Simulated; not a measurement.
# Y4Te4, BLYP with spin-orbit coupling: a self-consistent calculation at fixed positions

Program: an electronic-structure code (development build), plane waves with its own PAW datasets. The cell is strained, with displaced atoms. It was generated, and needn't be a real material.

## Input

Lengths are in Å, energies in eV and positions fractional. Keys for the starting density, mixing and convergence are left out.

```yaml
crystal:
  lattice:
    - [-3.1169, 3.099778, 6.171279]
    - [3.046918, -3.065847, 6.119323]
    - [3.073644, 3.074547, -0.009013]
  atoms:
    - { symbol: "Y", position: [0.009648, 0.01918, 0.953508] }
    - { symbol: "Y", position: [0.987141, 0.482916, 0.421788] }
    - { symbol: "Y", position: [0.494005, 0.041772, 0.539232] }
    - { symbol: "Y", position: [0.614259, 0.476315, 0.966031] }
    - { symbol: Te, position: [0.237951, 0.209454, 0.987945] }
    - { symbol: Te, position: [0.246316, 0.73726, 0.515905] }
    - { symbol: Te, position: [0.727562, 0.22174, 0.516612] }
    - { symbol: Te, position: [0.726846, 0.794195, 0.0259] }
kpoints:
  mp_grid: { grid: [3, 3, 4], shift: [0.0, 0.0, 0.5] }
magnetization:
  noncollinear: true
  spin_orbit: true
scf:
  occupations: { method: fermi_dirac }
hamiltonian:
  pseudopotentials: { kind: paw_fr }
  xc: blyp
basis:
  ecutwfc: 420
```

## Result

- Free energy: -43454.1241 eV per cell, -5431.7655 eV per atom (its zero depends on the PAW datasets)
- Energy extrapolated to zero smearing: -43454.0360 eV per cell
- Valence electrons: 108
- k-points at the start of the run: 18
- Spin: spinor wavefunctions, with every site's spin moment under 0.01 μB

Electrons near each atom are the smooth valence density's integral over a sphere (radii in Å: Y 1.40, Te 1.40). The spheres may overlap, only waves up to 11 Å⁻¹ are summed, and the values aren't ionic charges.

| Atom | Electrons |
|---|---|
| Y 1 | 9.06 |
| Y 2 | 8.90 |
| Y 3 | 9.13 |
| Y 4 | 9.06 |
| Te 5 | 14.49 |
| Te 6 | 14.24 |
| Te 7 | 14.56 |
| Te 8 | 14.39 |

Long-wave Fourier components of the smooth valence density, as its integral over the cell times exp(-iG·r), in electrons:

| h k l | d, Å | Re | Im |
|---|---|---|---|
| 1 0 0 | 7.151 | -0.39 | 5.75 |
| 0 1 0 | 7.071 | 8.68 | -5.81 |
| 1 1 0 | 6.145 | -1.01 | -3.05 |
| 1 -1 0 | 4.359 | -3.64 | -3.23 |
| 0 0 1 | 4.347 | 0.62 | 3.49 |
| 2 1 0 | 3.725 | -2.95 | -0.33 |
| 1 0 -1 | 3.718 | 0.56 | 7.24 |
| 1 0 1 | 3.711 | 4.80 | -0.12 |
| 0 1 -1 | 3.708 | 1.09 | -4.79 |
| 0 1 1 | 3.699 | 7.33 | 5.13 |
| 1 2 0 | 3.691 | -6.63 | 6.01 |
| 2 0 0 | 3.575 | -23.0 | -13.8 |
| 1 1 -1 | 3.556 | -19.5 | -18.9 |
| 1 1 1 | 3.542 | -19.2 | -3.92 |

This state isn't known to be the ground state.
